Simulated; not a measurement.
# Sc4Ru4, PBE: a self-consistent calculation at fixed positions

Program: an electronic-structure code (development build), plane waves with its own PAW datasets. The cell is strained, with displaced atoms. It was generated, and needn't be a real material.

## Input

Lengths are in Å, energies in eV and positions fractional. Keys for the starting density, mixing and convergence are left out.

```yaml
crystal:
  lattice:
    - [6.514736, -0.046334, -0.092627]
    - [-0.046334, 6.264526, -0.137968]
    - [-0.046314, -0.068984, 3.154738]
  atoms:
    - { symbol: Sc, position: [0.253687, 0.261405, 0.520808] }
    - { symbol: Sc, position: [0.261649, 0.737668, 0.47364] }
    - { symbol: Sc, position: [0.718688, 0.248248, 0.509922] }
    - { symbol: Sc, position: [0.737892, 0.752069, 0.496203] }
    - { symbol: Ru, position: [0.989921, 0.997462, 0.995128] }
    - { symbol: Ru, position: [0.99298, 0.492797, 0.973973] }
    - { symbol: Ru, position: [0.495121, 0.007437, 0.980172] }
    - { symbol: Ru, position: [0.472127, 0.485074, 0.015753] }
kpoints:
  mp_grid: { grid: [3, 3, 6], shift: [0.0, 0.5, 0.0] }
magnetization:
  spin_polarized: false
scf:
  occupations: { method: fermi_dirac }
  lower_state_search: "off"
hamiltonian:
  pseudopotentials: { kind: paw }
  xc: pbe
basis:
  ecutwfc: 420
```

## Result

- Free energy: -32061.5010 eV per cell, -4007.6876 eV per atom (its zero depends on the PAW datasets)
- Energy extrapolated to zero smearing: -32061.4162 eV per cell
- Valence electrons: 108
- k-points at the start of the run: 28
- Spin: not polarised

Electrons near each atom are the smooth valence density's integral over a sphere (radii in Å: Sc 1.40, Ru 1.40). The spheres may overlap, only waves up to 11 Å⁻¹ are summed, and the values aren't ionic charges.

| Atom | Electrons |
|---|---|
| Sc 1 | 10.08 |
| Sc 2 | 9.94 |
| Sc 3 | 9.98 |
| Sc 4 | 9.86 |
| Ru 5 | 15.11 |
| Ru 6 | 15.17 |
| Ru 7 | 15.31 |
| Ru 8 | 15.41 |

Long-wave Fourier components of the smooth valence density, as its integral over the cell times exp(-iG·r), in electrons:

| h k l | d, Å | Re | Im |
|---|---|---|---|
| 1 0 0 | 6.512 | -3.34 | -1.59 |
| 0 1 0 | 6.260 | -1.11 | -2.43 |
| 1 -1 0 | 4.548 | 0.18 | 1.55 |
| 1 1 0 | 4.478 | -0.58 | 5.51 |
| 2 0 0 | 3.256 | 14.3 | 4.14 |
| 0 0 1 | 3.151 | 13.9 | 2.26 |
| 0 2 0 | 3.130 | 13.8 | 2.14 |
| 2 -1 0 | 2.907 | 3.02 | -0.57 |
| 2 1 0 | 2.870 | -0.39 | -4.24 |
| 1 0 -1 | 2.870 | 2.91 | -2.43 |
| 0 1 -1 | 2.866 | -1.49 | -2.39 |
| 1 -2 0 | 2.838 | 2.40 | -1.23 |
| 1 0 1 | 2.805 | 1.57 | 0.63 |
| 1 2 0 | 2.804 | 2.63 | -0.50 |

This state isn't known to be the ground state.
